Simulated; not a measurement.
# Sr2Tb2F12, PBE: a self-consistent calculation at fixed positions

Program: an electronic-structure code (development build), plane waves with its own PAW datasets. The cell is a known structure type with other elements put in, at an estimated volume. It was generated, and needn't be a real material.

## Input

Lengths are in Å, energies in eV and positions fractional. Keys for the starting density, mixing and convergence are left out.

```yaml
crystal:
  lattice:
    - [5.307968, 0.0, 0.0]
    - [0.0, 5.307968, 0.0]
    - [0.0, 0.0, 7.76664]
  atoms:
    - { symbol: Sr, position: [0.0, 0.0, 0.5] }
    - { symbol: Sr, position: [0.0, 0.0, 0.0] }
    - { symbol: Tb, position: [0.5, 0.5, 0.75] }
    - { symbol: Tb, position: [0.5, 0.5, 0.25] }
    - { symbol: F, position: [0.2103, 0.255, 0.3184] }
    - { symbol: F, position: [0.745, 0.2103, 0.8184] }
    - { symbol: F, position: [0.7897, 0.745, 0.3184] }
    - { symbol: F, position: [0.255, 0.7897, 0.8184] }
    - { symbol: F, position: [0.7897, 0.745, 0.6816] }
    - { symbol: F, position: [0.255, 0.7897, 0.1816] }
    - { symbol: F, position: [0.2103, 0.255, 0.6816] }
    - { symbol: F, position: [0.745, 0.2103, 0.1816] }
    - { symbol: F, position: [0.344, 0.6769, 0.5] }
    - { symbol: F, position: [0.3231, 0.344, 0.0] }
    - { symbol: F, position: [0.656, 0.3231, 0.5] }
    - { symbol: F, position: [0.6769, 0.656, 0.0] }
kpoints:
  mp_grid: { grid: [4, 4, 3], shift: [0.0, 0.0, 0.0] }
magnetization:
  spin_polarized: false
scf:
  occupations: { method: fermi_dirac }
  lower_state_search: "off"
hamiltonian:
  pseudopotentials: { kind: paw }
  xc: pbe
basis:
  ecutwfc: 420
```

## Result

- Free energy: -36686.2665 eV per cell, -2292.8917 eV per atom (its zero depends on the PAW datasets)
- Energy extrapolated to zero smearing: -36685.4311 eV per cell
- Valence electrons: 142
- k-points at the start of the run: 12
- Spin: not polarised

Electrons near each atom are the smooth valence density's integral over a sphere (radii in Å: Sr 1.40, Tb 1.40, F 0.96). The spheres may overlap, only waves up to 11 Å⁻¹ are summed, and the values aren't ionic charges.

| Atom | Electrons |
|---|---|
| Sr 1 | 8.21 |
| Sr 2 | 8.21 |
| Tb 3 | 17.09 |
| Tb 4 | 17.09 |
| F 5 | 6.73 |
| F 6 | 6.73 |
| F 7 | 6.73 |
| F 8 | 6.73 |
| F 9 | 6.73 |
| F 10 | 6.73 |
| F 11 | 6.73 |
| F 12 | 6.73 |
| F 13 | 6.70 |
| F 14 | 6.70 |
| F 15 | 6.70 |
| F 16 | 6.70 |

Long-wave Fourier components of the smooth valence density, as the integral over the cell of the density times exp(-iG·r), in electrons:

| h k l | d, Å | Re | Im |
|---|---|---|---|
| 0 1 0 | 5.308 | -23.7 | 0.00 |
| 1 0 0 | 5.308 | -23.7 | 0.00 |
| 0 1 1 | 4.382 | 1.52 | 0.00 |
| 0 1 -1 | 4.382 | 1.52 | 0.00 |
| 1 0 1 | 4.382 | -1.52 | 0.00 |
| 1 0 -1 | 4.382 | -1.52 | 0.00 |
| 0 0 2 | 3.883 | -22.4 | 0.00 |
| 1 1 0 | 3.753 | 43.8 | 0.00 |
| 1 -1 0 | 3.753 | 43.8 | 0.00 |
| 1 1 1 | 3.379 | 1.49 | 0.00 |
| 1 1 -1 | 3.379 | 1.49 | 0.00 |
| 1 -1 1 | 3.379 | -1.49 | 0.00 |
| 1 -1 -1 | 3.379 | -1.49 | 0.00 |
| 0 1 2 | 3.134 | 19.1 | 0.00 |

This state isn't known to be the ground state. Spin polarisation was switched off, and a magnetic state may lie much lower.
